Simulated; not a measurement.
# Ag2Lu2S4, RPBE with spin-orbit coupling: a self-consistent calculation at fixed positions

Program: an electronic-structure code (development build), plane waves with its own PAW datasets. The cell is a known structure type with other elements put in, at an estimated volume. It was generated, and needn't be a real material.

## Input

Lengths are in Å, energies in eV and positions fractional. Keys for the starting density, mixing and convergence are left out.

```yaml
crystal:
  lattice:
    - [0.0, 5.4088, 0.0]
    - [5.4088, 0.0, 0.0]
    - [2.7044, 2.7044, -5.959677]
  atoms:
    - { symbol: Ag, position: [0.5, 0.5, 0.0] }
    - { symbol: Ag, position: [0.25, 0.75, 0.5] }
    - { symbol: Lu, position: [0.0, 0.0, 0.0] }
    - { symbol: Lu, position: [0.75, 0.25, 0.5] }
    - { symbol: S, position: [0.29, 0.29, 0.42] }
    - { symbol: S, position: [0.04, 0.54, 0.92] }
    - { symbol: S, position: [0.46, 0.96, 0.08] }
    - { symbol: S, position: [0.71, 0.71, 0.58] }
kpoints:
  mp_grid: { grid: [4, 4, 3], shift: [0.0, 0.0, 0.0] }
magnetization:
  noncollinear: true
  spin_orbit: true
scf:
  occupations: { method: gaussian, width: 0.1329 }
hamiltonian:
  pseudopotentials: { kind: paw_fr }
  xc: rpbe
basis:
  ecutwfc: 420
```

## Result

- Free energy: -48354.3179 eV per cell, -6044.2897 eV per atom (its zero depends on the PAW datasets)
- Energy extrapolated to zero smearing: -48354.3175 eV per cell
- Valence electrons: 112
- k-points at the start of the run: 17
- Spin: spinor wavefunctions, with every site's spin moment under 0.01 μB

Electrons near each atom are the smooth valence density's integral over a sphere (radii in Å: Ag 1.40, Lu 1.40, S 1.32). The spheres may overlap, only waves up to 11 Å⁻¹ are summed, and the values aren't ionic charges.

| Atom | Electrons |
|---|---|
| Ag 1 | 18.07 |
| Ag 2 | 18.07 |
| Lu 3 | 22.65 |
| Lu 4 | 22.65 |
| S 5 | 5.38 |
| S 6 | 5.38 |
| S 7 | 5.38 |
| S 8 | 5.38 |

Long-wave Fourier components of the smooth valence density, as the integral over the cell of the density times exp(-iG·r), in electrons:

| h k l | d, Å | Re | Im |
|---|---|---|---|
| 0 1 0 | 4.925 | 2.62 | -2.62 |
| 0 1 1 | 4.925 | 2.62 | 2.62 |
| 1 0 0 | 4.925 | 2.62 | 2.62 |
| 1 0 1 | 4.925 | 2.62 | -2.62 |
| 1 1 0 | 3.219 | 51.6 | 0.00 |
| 1 1 2 | 3.219 | 51.6 | 0.00 |
| 1 -1 1 | 3.219 | 51.6 | 0.00 |
| 1 -1 -1 | 3.219 | 51.6 | 0.00 |
| 0 1 2 | 3.202 | 8.57 | -8.57 |
| 0 1 -1 | 3.202 | 8.57 | 8.57 |
| 1 0 2 | 3.202 | 8.57 | 8.57 |
| 1 0 -1 | 3.202 | 8.57 | -8.57 |
| 0 0 2 | 2.980 | 65.4 | 0.00 |
| 0 2 1 | 2.704 | 64.0 | 0.00 |

This state isn't known to be the ground state.
